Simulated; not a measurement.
# Rh9La3, PBE: a self-consistent calculation at fixed positions

Program: an electronic-structure code (development build), plane waves with its own PAW datasets. The cell matches entry 1539391 of the Crystallography Open Database, at 0.977 times its volume per atom.

## Input

Lengths are in Å, energies in eV and positions fractional. Keys for the starting density, mixing and convergence are left out.

```yaml
crystal:
  lattice:
    - [2.642181, 4.57639, 0.0]
    - [-2.642181, 4.57639, 0.0]
    - [-2.642181, 1.52546, 8.751046]
  atoms:
    - { symbol: Rh, position: [0.5831, 0.8338, 0.2487] }
    - { symbol: Rh, position: [0.5831, 0.3344, 0.2487] }
    - { symbol: Rh, position: [0.0825, 0.3344, 0.2487] }
    - { symbol: Rh, position: [0.4169, 0.1662, 0.7513] }
    - { symbol: Rh, position: [0.9175, 0.6656, 0.7513] }
    - { symbol: Rh, position: [0.4169, 0.6656, 0.7513] }
    - { symbol: La, position: [0.1414, 0.7172, 0.4242] }
    - { symbol: La, position: [0.8586, 0.2828, 0.5758] }
    - { symbol: Rh, position: [0.5, 0.0, 0.5] }
    - { symbol: Rh, position: [0.3336, 0.3328, 0.0008] }
    - { symbol: Rh, position: [0.6664, 0.6672, 0.9992] }
    - { symbol: La, position: [0.0, 0.0, 0.0] }
kpoints:
  mp_grid: { grid: [4, 4, 2], shift: [0.0, 0.5, 0.0] }
magnetization:
  spin_polarized: false
scf:
  occupations: { method: fermi_dirac }
  lower_state_search: "off"
hamiltonian:
  pseudopotentials: { kind: paw }
  xc: pbe
basis:
  ecutwfc: 420
```

## Result

- Free energy: -76382.3064 eV per cell, -6365.1922 eV per atom (its zero depends on the PAW datasets)
- Energy extrapolated to zero smearing: -76382.1001 eV per cell
- Valence electrons: 186
- k-points at the start of the run: 12
- Spin: not polarised

Electrons near each atom are the smooth valence density's integral over a sphere (radii in Å: Rh 1.40, La 1.40). The spheres may overlap, only waves up to 11 Å⁻¹ are summed, and the values aren't ionic charges.

| Atom | Electrons |
|---|---|
| Rh 1 | 16.43 |
| Rh 2 | 16.43 |
| Rh 3 | 16.43 |
| Rh 4 | 16.43 |
| Rh 5 | 16.43 |
| Rh 6 | 16.43 |
| La 7 | 8.41 |
| La 8 | 8.41 |
| Rh 9 | 16.43 |
| Rh 10 | 16.35 |
| Rh 11 | 16.35 |
| La 12 | 8.27 |

Long-wave Fourier components of the smooth valence density, as its integral over the cell times exp(-iG·r), in electrons:

| h k l | d, Å | Re | Im |
|---|---|---|---|
| 0 0 1 | 8.751 | 9.32 | 0.00 |
| 0 1 1 | 4.508 | -35.9 | 0.00 |
| 1 0 0 | 4.508 | -35.9 | 0.00 |
| 1 1 0 | 4.508 | -35.9 | 0.00 |
| 0 0 2 | 4.375 | -26.3 | 0.00 |
| 0 1 0 | 4.321 | -9.80 | 0.00 |
| 1 0 -1 | 4.321 | -9.80 | 0.00 |
| 1 1 1 | 4.321 | -9.80 | 0.00 |
| 0 1 2 | 3.754 | 7.61 | 0.00 |
| 1 0 1 | 3.754 | 7.62 | 0.00 |
| 1 1 -1 | 3.754 | 7.62 | 0.00 |
| 0 1 -1 | 3.450 | -0.99 | 0.00 |
| 1 0 -2 | 3.450 | -0.98 | 0.00 |
| 1 1 2 | 3.450 | -0.98 | 0.00 |

This state isn't known to be the ground state.
